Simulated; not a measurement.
# O2H2Li2, a composed functional: a self-consistent calculation at fixed positions

Program: an electronic-structure code (development build), plane waves with its own PAW datasets. The cell is strained, with displaced atoms. It was generated, and needn't be a real material.

## Input

Lengths are in Å, energies in eV and positions fractional. Keys for the starting density, mixing and convergence are left out.

```yaml
crystal:
  lattice:
    - [3.558779, 0.018392, -0.108702]
    - [0.018392, 3.494997, 0.002893]
    - [-0.132857, 0.003536, 4.110241]
  atoms:
    - { symbol: O, position: [0.03144, 0.520917, 0.222778] }
    - { symbol: O, position: [0.506188, 0.013087, 0.808413] }
    - { symbol: H, position: [0.985208, 0.504871, 0.381179] }
    - { symbol: H, position: [0.516888, 0.006713, 0.568046] }
    - { symbol: Li, position: [0.98232, 0.001916, 0.976203] }
    - { symbol: Li, position: [0.502895, 0.5104, 0.978899] }
kpoints:
  mp_grid: { grid: [5, 5, 5], shift: [0.5, 0.5, 0.5] }
magnetization:
  spin_polarized: false
scf:
  occupations: { method: fermi_dirac, width: 0.0183 }
  lower_state_search: "off"
hamiltonian:
  pseudopotentials: { kind: paw }
  xc: { exchange: r2scan, correlation: pbesol }
basis:
  ecutwfc: 500
```

## Result

- Free energy: -1583.6603 eV per cell, -263.9434 eV per atom (its zero depends on the PAW datasets)
- Energy extrapolated to zero smearing: -1583.6603 eV per cell
- Valence electrons: 20
- k-points at the start of the run: 63
- Spin: not polarised

Electrons near each atom are the smooth valence density's integral over a sphere (radii in Å: O 0.95, H 0.66, Li 1.40). The spheres may overlap, only waves up to 11 Å⁻¹ are summed, and the values aren't ionic charges.

| Atom | Electrons |
|---|---|
| O 1 | 6.20 |
| O 2 | 5.92 |
| H 3 | 2.16 |
| H 4 | 1.00 |
| Li 5 | 3.86 |
| Li 6 | 3.79 |

Long-wave Fourier components of the smooth valence density, as its integral over the cell times exp(-iG·r), in electrons:

| h k l | d, Å | Re | Im |
|---|---|---|---|
| 0 0 1 | 4.104 | 6.15 | 0.08 |
| 1 0 0 | 3.553 | -0.04 | -0.45 |
| 0 1 0 | 3.495 | -0.03 | 0.36 |
| 1 0 -1 | 2.774 | 0.30 | 9.10 |
| 0 1 1 | 2.664 | 1.63 | 8.83 |
| 0 1 -1 | 2.658 | -0.18 | -8.69 |
| 1 0 1 | 2.607 | -1.75 | -8.40 |
| 1 1 0 | 2.505 | -5.21 | 1.85 |
| 1 -1 0 | 2.479 | -5.36 | 0.36 |
| 1 1 -1 | 2.180 | 1.29 | -0.35 |
| 1 -1 -1 | 2.166 | 1.67 | -0.54 |
| 1 1 1 | 2.099 | 2.60 | 0.94 |
| 1 -1 1 | 2.080 | 2.18 | 1.04 |
| 0 0 2 | 2.052 | -2.30 | 2.06 |

This state isn't known to be the ground state.
